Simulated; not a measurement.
# TiC5N5, a composed functional: a self-consistent calculation at fixed positions

Program: an electronic-structure code (development build), plane waves with its own PAW datasets. The system is an isolated atom, molecule or cluster in a periodic box.

## Input

Lengths are in Å, energies in eV and positions fractional. Keys for the starting density, mixing and convergence are left out.

```yaml
crystal:
  lattice:
    - [16.503434, 0.0, 0.0]
    - [0.0, 16.377209, 0.0]
    - [0.0, 0.0, 17.15488]
  atoms:
    - { symbol: Ti, position: [0.501658606, 0.493328781, 0.50990197], spin: 1 }
    - { symbol: C, position: [0.591019602, 0.591931357, 0.527602938] }
    - { symbol: "N", position: [0.648106716, 0.651513757, 0.531494289] }
    - { symbol: C, position: [0.434510743, 0.474081511, 0.386712779] }
    - { symbol: "N", position: [0.409630036, 0.465134844, 0.332688538] }
    - { symbol: C, position: [0.458561566, 0.412434641, 0.616300403] }
    - { symbol: "N", position: [0.444873007, 0.374401094, 0.667311462] }
    - { symbol: C, position: [0.401554772, 0.586760068, 0.543045552] }
    - { symbol: "N", position: [0.345820878, 0.630944276, 0.559141611] }
    - { symbol: C, position: [0.601491754, 0.397373327, 0.478488314] }
    - { symbol: "N", position: [0.654179122, 0.348486243, 0.45877557] }
kpoints:
  mp_grid: { grid: [1, 1, 1], shift: [0.0, 0.0, 0.0] }
magnetization:
  spin_polarized: true
scf:
  occupations: { method: fermi_dirac }
hamiltonian:
  pseudopotentials: { kind: paw }
  xc:
    exchange: { pbe: { weight: 1.0, kappa: 1.109, mu: 0.2038 } }
    correlation: lyp
basis:
  ecutwfc: 420
```

## Result

- Free energy: -5661.6604 eV per cell, -514.6964 eV per atom (its zero depends on the PAW datasets)
- Energy extrapolated to zero smearing: -5661.5155 eV per cell
- Valence electrons: 57
- k-points at the start of the run: 1
- Spin: collinear
- Total spin moment of the cell: about 0.5 μB

Electrons near each atom are the smooth valence density's integral over a sphere (radii in Å: Ti 1.40, C 1.06, N 1.02). The spheres may overlap, only waves up to 11 Å⁻¹ are summed, and the values aren't ionic charges. The spin moments are the program's own, from other spheres that don't overlap.

| Atom | Electrons | Spin moment, μB |
|---|---|---|
| Ti 1 | 10.44 | -0.02 |
| C 2 | 3.88 | 0.01 |
| N 3 | 4.67 | 0.06 |
| C 4 | 5.10 | 0.01 |
| N 5 | 5.55 | 0.04 |
| C 6 | 4.78 | 0.00 |
| N 7 | 5.33 | 0.01 |
| C 8 | 4.36 | 0.01 |
| N 9 | 5.03 | 0.03 |
| C 10 | 4.26 | 0.01 |
| N 11 | 4.97 | 0.03 |

Long-wave Fourier components of the smooth valence density, as its integral over the cell times exp(-iG·r), in electrons:

| h k l | d, Å | Re | Im |
|---|---|---|---|
| 0 0 1 | 17.155 | -48.0 | 3.47 |
| 1 0 0 | 16.503 | -45.9 | -0.75 |
| 0 1 0 | 16.377 | -45.8 | -2.40 |
| 1 0 1 | 11.893 | 39.3 | -5.35 |
| 1 0 -1 | 11.893 | 37.1 | 0.93 |
| 0 1 1 | 11.846 | 37.2 | -1.65 |
| 0 1 -1 | 11.846 | 39.7 | 0.88 |
| 1 1 0 | 11.625 | 40.0 | 6.11 |
| 1 -1 0 | 11.625 | 36.0 | -1.00 |
| 1 1 1 | 9.623 | -34.6 | -0.79 |
| 1 1 -1 | 9.623 | -34.2 | -0.94 |
| 1 -1 1 | 9.623 | -28.6 | 3.41 |
| 1 -1 -1 | 9.623 | -29.3 | -1.45 |
| 0 0 2 | 8.577 | 28.9 | -6.23 |

This state isn't known to be the ground state.
